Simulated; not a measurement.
# FeNi, PBE +U: a self-consistent calculation at fixed positions

Program: an electronic-structure code (development build), plane waves with its own PAW datasets. The cell matches entry 9010017 of the Crystallography Open Database, at 1.026 times its volume per atom.

## Input

Lengths are in Å, energies in eV and positions fractional. Keys for the starting density, mixing and convergence are left out.

```yaml
crystal:
  lattice:
    - [2.55501464, 0.0, 0.0]
    - [0.0, 2.55501464, 0.0]
    - [0.0, 0.0, 3.61313164]
  atoms:
    - { symbol: Fe, position: [0.0, 0.0, 0.0], spin: 4, spin_axis: [0.0, 0.0, 1.0] }
    - { symbol: Ni, position: [0.5, 0.5, 0.5], spin: -2, spin_axis: [0.0, 0.0, 1.0] }
kpoints:
  mp_grid: { grid: [7, 7, 5], shift: [0.0, 0.0, 0.5] }
magnetization:
  noncollinear: true
  spin_orbit: false
scf:
  occupations: { method: fermi_dirac }
hamiltonian:
  pseudopotentials: { kind: paw }
  xc: pbe
  hubbard:
    projectors: all-electron-ortho-atomic
    sites: [{ species: Fe, l: d, u_eff: 6.09 }]
basis:
  ecutwfc: 420
```

## Result

- Free energy: -10317.2497 eV per cell, -5158.6249 eV per atom (its zero depends on the PAW datasets)
- Energy extrapolated to zero smearing: -10317.2322 eV per cell
- Valence electrons: 34
- k-points at the start of the run: 245 (the crystal's symmetry wasn't imposed)
- Spin: spinor wavefunctions
- Total spin moment of the cell: about (0.0, 0.0, 3.8) μB

Electrons near each atom are the smooth valence density's integral over a sphere (radii in Å: Fe 1.40, Ni 1.38). The spheres may overlap, only waves up to 11 Å⁻¹ are summed, and the values aren't ionic charges. The spin moments are the program's own, under a smooth weight round each atom that overlaps its neighbours', so an atom can show some of a neighbour's spin and they needn't add up to the total.

| Atom | Electrons | Spin moment (x, y, z), μB |
|---|---|---|
| Fe 1 | 15.76 | 0.00, 0.00, 3.18 |
| Ni 2 | 17.97 | 0.00, 0.00, 0.48 |

Eigenvalues of the Hubbard occupation matrices (spin and orbital together):

- Fe 1 3d: 0.07 0.10 0.19 0.25 0.93 0.98 0.99 0.99 0.99 0.99

Long-wave Fourier components of the smooth valence density, as its integral over the cell times exp(-iG·r), in electrons:

| h k l | d, Å | Re | Im |
|---|---|---|---|
| 0 0 1 | 3.613 | -2.27 | 0.00 |
| 0 1 0 | 2.555 | -2.26 | 0.00 |
| 1 0 0 | 2.555 | -2.25 | 0.00 |
| 0 1 1 | 2.086 | 19.5 | 0.00 |
| 0 1 -1 | 2.086 | 19.5 | 0.00 |
| 1 0 1 | 2.086 | 19.5 | 0.00 |
| 1 0 -1 | 2.086 | 19.5 | 0.00 |
| 1 1 0 | 1.807 | 17.0 | 0.00 |
| 1 -1 0 | 1.807 | 17.0 | 0.00 |
| 0 0 2 | 1.807 | 17.2 | 0.00 |
| 1 1 1 | 1.616 | -1.96 | 0.00 |
| 1 1 -1 | 1.616 | -1.96 | 0.00 |
| 1 -1 1 | 1.616 | -1.95 | 0.00 |
| 1 -1 -1 | 1.616 | -1.95 | 0.00 |

This state isn't known to be the ground state.
